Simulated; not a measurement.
# SnCoS4Ni2, PBE: a self-consistent calculation at fixed positions

Program: an electronic-structure code (development build), plane waves with its own PAW datasets. The cell is a known structure type with other elements put in, then strained and with its atoms displaced. It was generated, and needn't be a real material.

## Input

Lengths are in Å, energies in eV and positions fractional. Keys for the starting density, mixing and convergence are left out.

```yaml
crystal:
  lattice:
    - [-0.020928, 5.395017, 0.11152]
    - [5.432326, -0.020928, -0.043801]
    - [2.749491, 2.575547, -5.249658]
  atoms:
    - { symbol: Sn, position: [0.476744, 0.464101, 0.054141] }
    - { symbol: Co, position: [0.997584, 0.986512, 0.985804] }
    - { symbol: S, position: [0.385691, 0.320468, 0.803211] }
    - { symbol: S, position: [0.638665, 0.132637, 0.26983] }
    - { symbol: S, position: [0.937282, 0.896795, 0.753846] }
    - { symbol: S, position: [0.117678, 0.549993, 0.323692] }
    - { symbol: Ni, position: [0.770953, 0.240416, 0.503001] }
    - { symbol: Ni, position: [0.281502, 0.73811, 0.517033] }
kpoints:
  mp_grid: { grid: [4, 4, 4], shift: [0.0, 0.5, 0.0] }
magnetization:
  spin_polarized: false
scf:
  occupations: { method: fermi_dirac }
  lower_state_search: "off"
hamiltonian:
  pseudopotentials: { kind: paw }
  xc: pbe
basis:
  ecutwfc: 420
```

## Result

- Free energy: -26437.4041 eV per cell, -3304.6755 eV per atom (its zero depends on the PAW datasets)
- Energy extrapolated to zero smearing: -26437.2490 eV per cell
- Valence electrons: 91
- k-points at the start of the run: 32
- Spin: not polarised

Electrons near each atom are the smooth valence density's integral over a sphere (radii in Å: Sn 1.40, Co 1.39, S 1.32, Ni 1.38). The spheres may overlap, only waves up to 11 Å⁻¹ are summed, and the values aren't ionic charges.

| Atom | Electrons |
|---|---|
| Sn 1 | 12.70 |
| Co 2 | 16.92 |
| S 3 | 5.48 |
| S 4 | 5.65 |
| S 5 | 5.72 |
| S 6 | 5.60 |
| Ni 7 | 17.93 |
| Ni 8 | 17.50 |

Long-wave Fourier components of the smooth valence density, as its integral over the cell times exp(-iG·r), in electrons:

| h k l | d, Å | Re | Im |
|---|---|---|---|
| 0 0 1 | 5.280 | -7.58 | -0.07 |
| 1 0 0 | 4.885 | 4.27 | -2.00 |
| 0 1 1 | 4.862 | 2.76 | 4.93 |
| 0 1 0 | 4.799 | 4.42 | -4.37 |
| 1 0 1 | 4.723 | 6.23 | 3.90 |
| 1 -1 0 | 3.840 | -5.75 | 4.43 |
| 1 1 1 | 3.813 | -5.73 | 9.09 |
| 1 -1 -1 | 3.168 | 47.9 | -15.9 |
| 1 1 0 | 3.118 | 47.7 | 11.8 |
| 1 1 2 | 3.065 | 42.1 | -14.7 |
| 1 -1 1 | 3.047 | 51.2 | -2.09 |
| 1 0 -1 | 3.005 | 2.78 | -5.22 |
| 0 1 2 | 2.976 | 6.96 | 6.32 |
| 0 1 -1 | 2.932 | 8.19 | -6.43 |

This state isn't known to be the ground state.
